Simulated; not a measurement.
# LaAs2Ni2, r2SCAN: a self-consistent calculation at fixed positions

Program: an electronic-structure code (development build), plane waves with its own PAW datasets. The cell is a known structure type with other elements put in, then strained and with its atoms displaced. It was generated, and needn't be a real material.

## Input

Lengths are in Å, energies in eV and positions fractional. Keys for the starting density, mixing and convergence are left out.

```yaml
crystal:
  lattice:
    - [0.019555, 4.335465, -0.144873]
    - [4.175485, 0.019555, -0.003619]
    - [2.101944, 2.354598, -5.248485]
  atoms:
    - { symbol: La, position: [0.003311, 0.039497, 0.979324] }
    - { symbol: As, position: [0.370082, 0.397439, 0.232575] }
    - { symbol: As, position: [0.549634, 0.608683, 0.778938] }
    - { symbol: Ni, position: [0.830227, 0.245624, 0.506829] }
    - { symbol: Ni, position: [0.242825, 0.760167, 0.520397] }
kpoints:
  mp_grid: { grid: [5, 5, 4], shift: [0.5, 0.5, 0.0] }
magnetization:
  spin_polarized: false
scf:
  occupations: { method: fermi_dirac }
  lower_state_search: "off"
hamiltonian:
  pseudopotentials: { kind: paw }
  xc: r2scan
basis:
  ecutwfc: 500
```

## Result

- Free energy: -27687.5638 eV per cell, -5537.5128 eV per atom (its zero depends on the PAW datasets)
- Energy extrapolated to zero smearing: -27687.5196 eV per cell
- Valence electrons: 77
- k-points at the start of the run: 51
- Spin: not polarised

Electrons near each atom are the smooth valence density's integral over a sphere (radii in Å: La 1.40, As 1.40, Ni 1.38). The spheres may overlap, only waves up to 11 Å⁻¹ are summed, and the values aren't ionic charges.

| Atom | Electrons |
|---|---|
| La 1 | 8.21 |
| As 2 | 14.42 |
| As 3 | 14.37 |
| Ni 4 | 17.72 |
| Ni 5 | 17.59 |

Long-wave Fourier components of the smooth valence density, as its integral over the cell times exp(-iG·r), in electrons:

| h k l | d, Å | Re | Im |
|---|---|---|---|
| 0 0 1 | 5.165 | -21.3 | 3.62 |
| 1 0 1 | 4.091 | -15.8 | -0.44 |
| 1 0 0 | 3.899 | -5.24 | -6.92 |
| 0 1 1 | 3.873 | -13.8 | 0.53 |
| 0 1 0 | 3.869 | -11.4 | -1.10 |
| 1 1 1 | 3.019 | -2.10 | 12.2 |
| 1 -1 0 | 2.991 | -2.27 | 11.7 |
| 1 0 2 | 2.788 | 20.3 | 1.12 |
| 1 1 2 | 2.663 | 25.4 | -10.6 |
| 0 1 2 | 2.658 | 17.1 | -1.57 |
| 0 1 -1 | 2.655 | 12.0 | -1.02 |
| 1 -1 1 | 2.642 | 27.2 | -5.96 |
| 1 0 -1 | 2.610 | 2.11 | 2.76 |
| 0 0 2 | 2.583 | 10.2 | -2.27 |

This state isn't known to be the ground state.
